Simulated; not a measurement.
# Bi2Os2Fe2, r2SCAN: a self-consistent calculation at fixed positions

Program: an electronic-structure code (development build), plane waves with its own PAW datasets. The cell is a known structure type with other elements put in, at an estimated volume. It was generated, and needn't be a real material.

## Input

Lengths are in Å, energies in eV and positions fractional. Keys for the starting density, mixing and convergence are left out.

```yaml
crystal:
  lattice:
    - [4.248821, 0.0, 0.0]
    - [-2.12441, 3.67959, 0.0]
    - [0.0, 0.0, 7.090661]
  atoms:
    - { symbol: Bi, position: [0.3333, 0.6667, 0.25] }
    - { symbol: Bi, position: [0.6666, 0.3333, 0.75] }
    - { symbol: Os, position: [0.3333, 0.6667, 0.75] }
    - { symbol: Os, position: [0.6666, 0.3333, 0.25] }
    - { symbol: Fe, position: [0.0, 0.0, 0.0] }
    - { symbol: Fe, position: [0.0, 0.0, 0.5] }
kpoints:
  mp_grid: { grid: [5, 5, 3], shift: [0.0, 0.0, 0.5] }
magnetization:
  spin_polarized: false
scf:
  occupations: { method: gaussian, width: 0.0507 }
  lower_state_search: "off"
hamiltonian:
  pseudopotentials: { kind: paw }
  xc: r2scan
basis:
  ecutwfc: 500
```

## Result

- Free energy: -56577.0432 eV per cell, -9429.5072 eV per atom (its zero depends on the PAW datasets)
- Energy extrapolated to zero smearing: -56577.0324 eV per cell
- Valence electrons: 94
- k-points at the start of the run: 18
- Spin: not polarised

Electrons near each atom are the smooth valence density's integral over a sphere (radii in Å: Bi 1.40, Os 1.40, Fe 1.40). The spheres may overlap, only waves up to 11 Å⁻¹ are summed, and the values aren't ionic charges.

| Atom | Electrons |
|---|---|
| Bi 1 | 13.33 |
| Bi 2 | 13.33 |
| Os 3 | 15.16 |
| Os 4 | 15.16 |
| Fe 5 | 15.27 |
| Fe 6 | 15.27 |

Long-wave Fourier components of the smooth valence density, as its integral over the cell times exp(-iG·r), in electrons:

| h k l | d, Å | Re | Im |
|---|---|---|---|
| 0 1 0 | 3.680 | 4.82 | 0.00 |
| 1 0 0 | 3.680 | 4.81 | -0.01 |
| 1 -1 0 | 3.680 | 4.81 | -0.01 |
| 0 0 2 | 3.545 | -14.8 | 0.00 |
| 0 1 1 | 3.266 | -2.36 | 0.00 |
| 0 1 -1 | 3.266 | 2.36 | 0.00 |
| 1 0 1 | 3.266 | 2.36 | 0.00 |
| 1 0 -1 | 3.266 | -2.36 | 0.00 |
| 1 -1 1 | 3.266 | -2.36 | 0.00 |
| 1 -1 -1 | 3.266 | 2.36 | 0.00 |
| 0 1 2 | 2.553 | 34.7 | 0.00 |
| 0 1 -2 | 2.553 | 34.7 | 0.00 |
| 1 0 2 | 2.553 | 34.7 | 0.00 |
| 1 0 -2 | 2.553 | 34.7 | 0.00 |

This state isn't known to be the ground state.
